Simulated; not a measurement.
# NaCrS2, ωPBEh: a self-consistent calculation at fixed positions

Program: an electronic-structure code (development build), plane waves with its own PAW datasets. The cell is strained, with displaced atoms. It was generated, and needn't be a real material.

## Input

Lengths are in Å, energies in eV and positions fractional. Keys for the starting density, mixing and convergence are left out.

```yaml
crystal:
  lattice:
    - [3.632273, -0.002073, -0.000516]
    - [-1.817932, 3.145981, 0.0027]
    - [-1.817672, 1.05447, 6.592957]
  atoms:
    - { symbol: Na, position: [0.504544, 0.504311, 0.507117] }
    - { symbol: Cr, position: [0.994044, 0.008923, 0.994436], spin: 3.0 }
    - { symbol: S, position: [0.2669, 0.727669, 0.79456] }
    - { symbol: S, position: [0.734062, 0.267292, 0.196627] }
kpoints:
  mp_grid: { grid: [4, 4, 2], shift: [0, 0, 0] }
magnetization:
  spin_polarized: true
scf:
  occupations: { method: fermi_dirac }
hamiltonian:
  pseudopotentials: { kind: paw }
  xc: wpbeh
basis:
  ecutwfc: 420
```

## Result

The hybrid ran on the mesh above. Its free energy and density were then corrected to a 6×6×3 mesh, by adding the change that a PBE run showed between the two meshes.

- Free energy: -6675.7642 eV per cell, -1668.9410 eV per atom (its zero depends on the PAW datasets)
- Valence electrons: 35
- k-points at the start of the run: 20
- Spin: collinear
- Total spin moment of the cell: about 3.0 μB

Electrons near each atom are the smooth valence density's integral over a sphere (radii in Å: Na 1.40, Cr 1.40, S 1.32). The spheres may overlap, only waves up to 11 Å⁻¹ are summed, and the values aren't ionic charges. The spin moments are the program's own, from other spheres that don't overlap.

| Atom | Electrons | Spin moment, μB |
|---|---|---|
| Na 1 | 8.27 | 0.00 |
| Cr 2 | 13.12 | 2.91 |
| S 3 | 5.43 | -0.09 |
| S 4 | 5.40 | -0.10 |

Long-wave Fourier components of the smooth valence density, as the integral over the cell of the density times exp(-iG·r), in electrons:

| h k l | d, Å | Re | Im |
|---|---|---|---|
| 0 0 1 | 6.592 | 7.50 | 0.89 |
| 0 0 2 | 3.296 | 11.6 | -0.22 |
| 1 -1 -1 | 3.108 | 2.29 | 0.29 |
| 1 0 0 | 3.105 | 2.16 | 0.54 |
| 0 1 0 | 3.105 | 2.03 | -0.35 |
| 0 1 1 | 2.998 | 10.7 | -0.92 |
| 1 -1 0 | 2.998 | 10.7 | 0.97 |
| 1 0 -1 | 2.996 | 10.7 | 0.30 |
| 1 -1 -2 | 2.656 | 18.7 | 0.47 |
| 1 0 1 | 2.654 | 18.6 | 0.25 |
| 0 1 -1 | 2.652 | 18.5 | -0.71 |
| 0 1 2 | 2.463 | 0.39 | 0.69 |
| 1 -1 1 | 2.461 | 0.15 | 1.30 |
| 1 0 -2 | 2.461 | 0.29 | -0.52 |

This state isn't known to be the ground state. The atoms' spin moments are those before the correction to the finer mesh. A hybrid can settle in a wrong state on a partly filled d or f shell, so these values are doubtful.
